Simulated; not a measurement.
# Co2LuB2, r2SCANh: a self-consistent calculation at fixed positions

Program: an electronic-structure code (development build), plane waves with its own PAW datasets. The cell is a known structure type with other elements put in, then strained and with its atoms displaced. It was generated, and needn't be a real material.

## Input

Lengths are in Å, energies in eV and positions fractional. Keys for the starting density, mixing and convergence are left out.

```yaml
crystal:
  lattice:
    - [0.000373, 3.506017, -0.007206]
    - [3.484702, 0.000373, 0.004751]
    - [1.736231, 1.762759, -4.638499]
  atoms:
    - { symbol: Co, position: [0.768039, 0.217475, 0.495488] }
    - { symbol: Co, position: [0.25356, 0.780452, 0.502044] }
    - { symbol: Lu, position: [0.990846, 0.983929, 0.001299] }
    - { symbol: B, position: [0.400823, 0.40018, 0.209973] }
    - { symbol: B, position: [0.652296, 0.632533, 0.736505] }
kpoints:
  mp_grid: { grid: [3, 3, 2], shift: [0, 0, 0] }
magnetization:
  spin_polarized: false
scf:
  occupations: { method: fermi_dirac, width: 0.0283 }
hamiltonian:
  pseudopotentials: { kind: paw }
  xc: r2scanh
basis:
  ecutwfc: 500
```

## Result

The hybrid ran on the mesh above. Its free energy and density were then corrected to a 6×6×4 mesh, by adding the change that an r2SCAN run showed between the two meshes.

- Free energy: -25316.7750 eV per cell, -5063.3550 eV per atom (its zero depends on the PAW datasets)
- Valence electrons: 65
- k-points at the start of the run: 10
- Spin: not polarised

Electrons near each atom are the smooth valence density's integral over a sphere (radii in Å: Co 1.39, Lu 1.40, B 1.15). The spheres may overlap, only waves up to 11 Å⁻¹ are summed, and the values aren't ionic charges.

| Atom | Electrons |
|---|---|
| Co 1 | 17.39 |
| Co 2 | 17.39 |
| Lu 3 | 22.98 |
| B 4 | 2.78 |
| B 5 | 3.00 |

Long-wave Fourier components of the smooth valence density, as its integral over the cell times exp(-iG·r), in electrons:

| h k l | d, Å | Re | Im |
|---|---|---|---|
| 0 0 1 | 4.637 | -8.56 | -0.34 |
| 1 0 1 | 3.284 | 15.0 | 0.95 |
| 1 0 0 | 3.275 | 17.1 | 1.34 |
| 0 1 0 | 3.265 | 20.9 | 2.11 |
| 0 1 1 | 3.259 | 9.97 | 1.46 |
| 1 1 1 | 2.472 | -5.36 | 3.24 |
| 1 -1 0 | 2.471 | -4.83 | 0.86 |
| 1 0 2 | 2.324 | 15.4 | 0.74 |
| 0 0 2 | 2.319 | 34.3 | -0.49 |
| 0 1 -1 | 2.316 | 11.4 | 1.30 |
| 1 0 -1 | 2.314 | 13.9 | 0.70 |
| 0 1 2 | 2.309 | 20.3 | 1.55 |
| 1 -1 1 | 2.185 | 33.8 | -2.01 |
| 1 1 2 | 2.182 | 33.8 | 1.03 |

This state isn't known to be the ground state.
